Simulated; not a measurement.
# Zn5CdNd2Ge3, a composed functional: a self-consistent calculation at fixed positions

Program: an electronic-structure code (development build), plane waves with its own PAW datasets. The cell is a crystal's, with a point defect. It was generated, and needn't be a real material.

## Input

Lengths are in Å, energies in eV and positions fractional. Keys for the starting density, mixing and convergence are left out.

```yaml
crystal:
  lattice:
    - [7.597979, 0.037623, -0.00185]
    - [-3.766407, 6.630868, -0.026611]
    - [-0.000988, -0.016992, 4.082519]
  atoms:
    - { symbol: Zn, position: [0.17711, 0.027403, 0.981559] }
    - { symbol: Cd, position: [0.743251, 0.778253, 0.986236] }
    - { symbol: Zn, position: [0.988091, 0.205128, 0.967283] }
    - { symbol: Nd, position: [0.324442, 0.689887, 0.984652] }
    - { symbol: Nd, position: [0.679753, 0.336668, 0.020483] }
    - { symbol: Ge, position: [0.366015, 0.998419, 0.455322] }
    - { symbol: Ge, position: [0.586198, 0.599839, 0.523572] }
    - { symbol: Ge, position: [0.990178, 0.340017, 0.442479] }
    - { symbol: Zn, position: [0.7191, 0.994785, 0.528016] }
    - { symbol: Zn, position: [0.272642, 0.308181, 0.495882] }
    - { symbol: Zn, position: [0.978135, 0.688693, 0.504298] }
kpoints:
  mp_grid: { grid: [3, 3, 5], shift: [0.5, 0.5, 0.5] }
magnetization:
  spin_polarized: false
scf:
  occupations: { method: fermi_dirac }
  lower_state_search: standard
hamiltonian:
  pseudopotentials: { kind: paw }
  xc: { exchange: r2scan, correlation: pbesol }
basis:
  ecutwfc: 500
```

## Result

- Free energy: -52562.9842 eV per cell, -4778.4531 eV per atom (its zero depends on the PAW datasets)
- Energy extrapolated to zero smearing: -52562.6190 eV per cell
- Valence electrons: 150
- k-points at the start of the run: 23
- Spin: not polarised

Electrons near each atom are the smooth valence density's integral over a sphere (radii in Å: Zn 1.40, Cd 1.40, Nd 1.40, Ge 1.40). The spheres may overlap, only waves up to 11 Å⁻¹ are summed, and the values aren't ionic charges.

| Atom | Electrons |
|---|---|
| Zn 1 | 11.38 |
| Cd 2 | 19.19 |
| Zn 3 | 11.78 |
| Nd 4 | 11.57 |
| Nd 5 | 11.56 |
| Ge 6 | 13.14 |
| Ge 7 | 13.48 |
| Ge 8 | 13.53 |
| Zn 9 | 11.43 |
| Zn 10 | 11.50 |
| Zn 11 | 11.20 |

Long-wave Fourier components of the smooth valence density, as its integral over the cell times exp(-iG·r), in electrons:

| h k l | d, Å | Re | Im |
|---|---|---|---|
| 0 1 0 | 6.649 | 5.31 | 3.46 |
| 1 0 0 | 6.625 | 5.32 | 8.51 |
| 1 -1 0 | 6.569 | 15.2 | 9.44 |
| 0 0 1 | 4.082 | -8.80 | 0.45 |
| 1 1 0 | 3.845 | -15.8 | -23.7 |
| 1 -2 0 | 3.812 | -13.2 | -16.3 |
| 2 -1 0 | 3.799 | -17.8 | 18.8 |
| 0 1 -1 | 3.492 | 14.0 | 5.37 |
| 1 0 -1 | 3.483 | 8.95 | 8.63 |
| 1 -1 1 | 3.473 | 6.05 | 8.08 |
| 1 0 1 | 3.469 | 2.01 | 7.03 |
| 0 1 1 | 3.466 | 3.26 | 8.24 |
| 1 -1 -1 | 3.462 | 12.5 | -6.94 |
| 0 2 0 | 3.325 | -16.4 | -1.25 |

This state isn't known to be the ground state.
